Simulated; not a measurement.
# CoI2, PBE +U: a self-consistent calculation at fixed positions

Program: an electronic-structure code (development build), plane waves with its own PAW datasets. The cell matches entry 9009100 of the Crystallography Open Database, at 1.011 times its volume per atom.

## Input

Lengths are in Å, energies in eV and positions fractional. Keys for the starting density, mixing and convergence are left out.

```yaml
crystal:
  lattice:
    - [1.987154, 3.441852, 0.0]
    - [-1.987154, 3.441852, 0.0]
    - [0.0, 0.0, 6.674028]
  atoms:
    - { symbol: Co, position: [0.0, 0.0, 0.0] }
    - { symbol: I, position: [0.33333, 0.33334, 0.25] }
    - { symbol: I, position: [0.66667, 0.66666, 0.75] }
kpoints:
  mp_grid: { grid: [5, 5, 3], shift: [0.0, 0.0, 0.0] }
magnetization:
  spin_polarized: false
scf:
  occupations: { method: fermi_dirac, width: 0.0402 }
  lower_state_search: "off"
hamiltonian:
  pseudopotentials: { kind: paw }
  xc: pbe
  hubbard:
    projectors: all-electron-ortho-atomic
    sites: [{ species: Co, l: d, u_eff: 4.98 }]
basis:
  ecutwfc: 420
```

## Result

- Free energy: -20148.6036 eV per cell, -6716.2012 eV per atom (its zero depends on the PAW datasets)
- Energy extrapolated to zero smearing: -20148.5885 eV per cell
- Valence electrons: 51
- k-points at the start of the run: 12
- Spin: not polarised

Electrons near each atom are the smooth valence density's integral over a sphere (radii in Å: Co 1.39, I 1.40). The spheres may overlap, only waves up to 11 Å⁻¹ are summed, and the values aren't ionic charges.

| Atom | Electrons |
|---|---|
| Co 1 | 16.13 |
| I 2 | 15.04 |
| I 3 | 15.04 |

Eigenvalues of the Hubbard occupation matrices (for one spin):

- Co 1 3d: 0.48 0.48 0.99 0.99 0.99

Long-wave Fourier components of the smooth valence density, as its integral over the cell times exp(-iG·r), in electrons:

| h k l | d, Å | Re | Im |
|---|---|---|---|
| 0 0 1 | 6.674 | 15.8 | 0.00 |
| 0 1 0 | 3.442 | 2.14 | 0.00 |
| 1 0 0 | 3.442 | 2.14 | 0.00 |
| 1 1 0 | 3.442 | 2.14 | 0.00 |
| 0 0 2 | 3.337 | -8.78 | 0.00 |
| 0 1 1 | 3.059 | -5.09 | 0.00 |
| 0 1 -1 | 3.059 | 30.4 | 0.00 |
| 1 0 1 | 3.059 | -5.09 | 0.00 |
| 1 0 -1 | 3.059 | 30.4 | 0.00 |
| 1 1 1 | 3.059 | 30.4 | 0.00 |
| 1 1 -1 | 3.059 | -5.09 | 0.00 |
| 0 1 2 | 2.396 | 19.1 | 0.00 |
| 0 1 -2 | 2.396 | 19.0 | 0.00 |
| 1 0 2 | 2.396 | 19.1 | 0.00 |

A later search on this cell and these settings reached a state 51 meV per atom lower, so the state above isn't the ground state.
